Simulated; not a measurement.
# B2Co3Zr, r2SCAN: a self-consistent calculation at fixed positions

Program: an electronic-structure code (development build), plane waves with its own PAW datasets. The cell is a known structure type with other elements put in, then strained and with its atoms displaced. It was generated, and needn't be a real material.

## Input

Lengths are in Å, energies in eV and positions fractional. Keys for the starting density, mixing and convergence are left out.

```yaml
crystal:
  lattice:
    - [2.40543, 4.179307, 0.040615]
    - [-2.461788, 4.211845, 0.025075]
    - [0.009748, 0.02379, 2.994552]
  atoms:
    - { symbol: B, position: [0.32504, 0.337278, 0.009207] }
    - { symbol: B, position: [0.669381, 0.690266, 0.943863] }
    - { symbol: Co, position: [0.487361, 0.520653, 0.505366] }
    - { symbol: Co, position: [0.45907, 0.014681, 0.535826] }
    - { symbol: Co, position: [0.958303, 0.545385, 0.479326] }
    - { symbol: Zr, position: [0.950738, 0.054907, 0.015639] }
kpoints:
  mp_grid: { grid: [4, 4, 6], shift: [0.5, 0.0, 0.5] }
magnetization:
  spin_polarized: false
scf:
  occupations: { method: fermi_dirac }
  lower_state_search: "off"
hamiltonian:
  pseudopotentials: { kind: paw }
  xc: r2scan
basis:
  ecutwfc: 500
```

## Result

- Free energy: -19904.9646 eV per cell, -3317.4941 eV per atom (its zero depends on the PAW datasets)
- Energy extrapolated to zero smearing: -19904.9108 eV per cell
- Valence electrons: 69
- k-points at the start of the run: 48
- Spin: not polarised

Electrons near each atom are the smooth valence density's integral over a sphere (radii in Å: B 1.15, Co 1.39, Zr 1.40). The spheres may overlap, only waves up to 11 Å⁻¹ are summed, and the values aren't ionic charges.

| Atom | Electrons |
|---|---|
| B 1 | 3.11 |
| B 2 | 3.51 |
| Co 3 | 17.59 |
| Co 4 | 17.76 |
| Co 5 | 17.77 |
| Zr 6 | 10.06 |

Long-wave Fourier components of the smooth valence density, as its integral over the cell times exp(-iG·r), in electrons:

| h k l | d, Å | Re | Im |
|---|---|---|---|
| 0 1 0 | 4.235 | -8.01 | 2.02 |
| 1 1 0 | 4.195 | -8.55 | -2.91 |
| 1 0 0 | 4.185 | -8.63 | 1.39 |
| 0 0 1 | 2.994 | -29.0 | 1.50 |
| 1 1 1 | 2.455 | 14.9 | 0.77 |
| 1 0 1 | 2.451 | 15.2 | -2.74 |
| 0 1 1 | 2.447 | 14.3 | -2.02 |
| 0 1 -1 | 2.442 | 14.2 | -8.06 |
| 1 2 0 | 2.439 | -5.63 | -4.15 |
| 1 -1 0 | 2.433 | -3.83 | -4.51 |
| 1 0 -1 | 2.420 | 13.4 | 6.81 |
| 1 1 -1 | 2.419 | 13.1 | 3.32 |
| 2 1 0 | 2.411 | -5.81 | 2.62 |
| 0 2 0 | 2.117 | 29.9 | -11.9 |

This state isn't known to be the ground state.
